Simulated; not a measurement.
# MgH, a composed functional: a self-consistent calculation at fixed positions

Program: an electronic-structure code (development build), plane waves with its own PAW datasets. The system is an isolated atom, molecule or cluster in a periodic box.

## Input

Lengths are in Å, energies in eV and positions fractional. Keys for the starting density, mixing and convergence are left out.

```yaml
crystal:
  lattice:
    - [8.798969, 0.0, 0.0]
    - [0.0, 8.798969, 0.0]
    - [0.0, 0.0, 8.798969]
  atoms:
    - { symbol: Mg, position: [0.5, 0.5, 0.418202357], spin: 1.0 }
    - { symbol: H, position: [0.5, 0.5, 0.581797643] }
kpoints:
  mp_grid: { grid: [1, 1, 1], shift: [0.0, 0.0, 0.0] }
magnetization:
  spin_polarized: true
scf:
  occupations: { method: fermi_dirac, width: 0.0196 }
hamiltonian:
  pseudopotentials: { kind: paw }
  xc:
    exchange: { pbe: { weight: 1.0, kappa: 0.764, mu: 0.1925 } }
    correlation: { pbe: { weight: 1.0, beta: 0.0339 } }
basis:
  ecutwfc: 420
```

## Result

- Free energy: -1936.4949 eV per cell, -968.2474 eV per atom (its zero depends on the PAW datasets)
- Energy extrapolated to zero smearing: -1936.4949 eV per cell
- Valence electrons: 11
- k-points at the start of the run: 1
- Spin: collinear
- Total spin moment of the cell: about 1.0 μB

Electrons near each atom are the smooth valence density's integral over a sphere (radii in Å: Mg 1.40, H 0.66). The spheres may overlap, only waves up to 11 Å⁻¹ are summed, and the values aren't ionic charges. The spin moments are the program's own, from other spheres that don't overlap.

| Atom | Electrons | Spin moment, μB |
|---|---|---|
| Mg 1 | 9.05 | 0.02 |
| H 2 | 0.71 | 0.09 |

Long-wave Fourier components of the smooth valence density, as its integral over the cell times exp(-iG·r), in electrons:

| h k l | d, Å | Re | Im |
|---|---|---|---|
| 0 0 1 | 8.799 | -8.88 | -3.99 |
| 0 1 0 | 8.799 | -10.4 | 0.00 |
| 1 0 0 | 8.799 | -10.4 | 0.00 |
| 0 1 1 | 6.222 | 8.52 | 3.79 |
| 0 1 -1 | 6.222 | 8.52 | -3.79 |
| 1 0 1 | 6.222 | 8.52 | 3.79 |
| 1 0 -1 | 6.222 | 8.52 | -3.79 |
| 1 1 0 | 6.222 | 9.95 | 0.00 |
| 1 -1 0 | 6.222 | 9.95 | 0.00 |
| 1 1 1 | 5.080 | -8.20 | -3.63 |
| 1 1 -1 | 5.080 | -8.20 | 3.63 |
| 1 -1 1 | 5.080 | -8.20 | -3.63 |
| 1 -1 -1 | 5.080 | -8.20 | 3.63 |
| 0 0 2 | 4.399 | 4.50 | 5.88 |

This state isn't known to be the ground state.
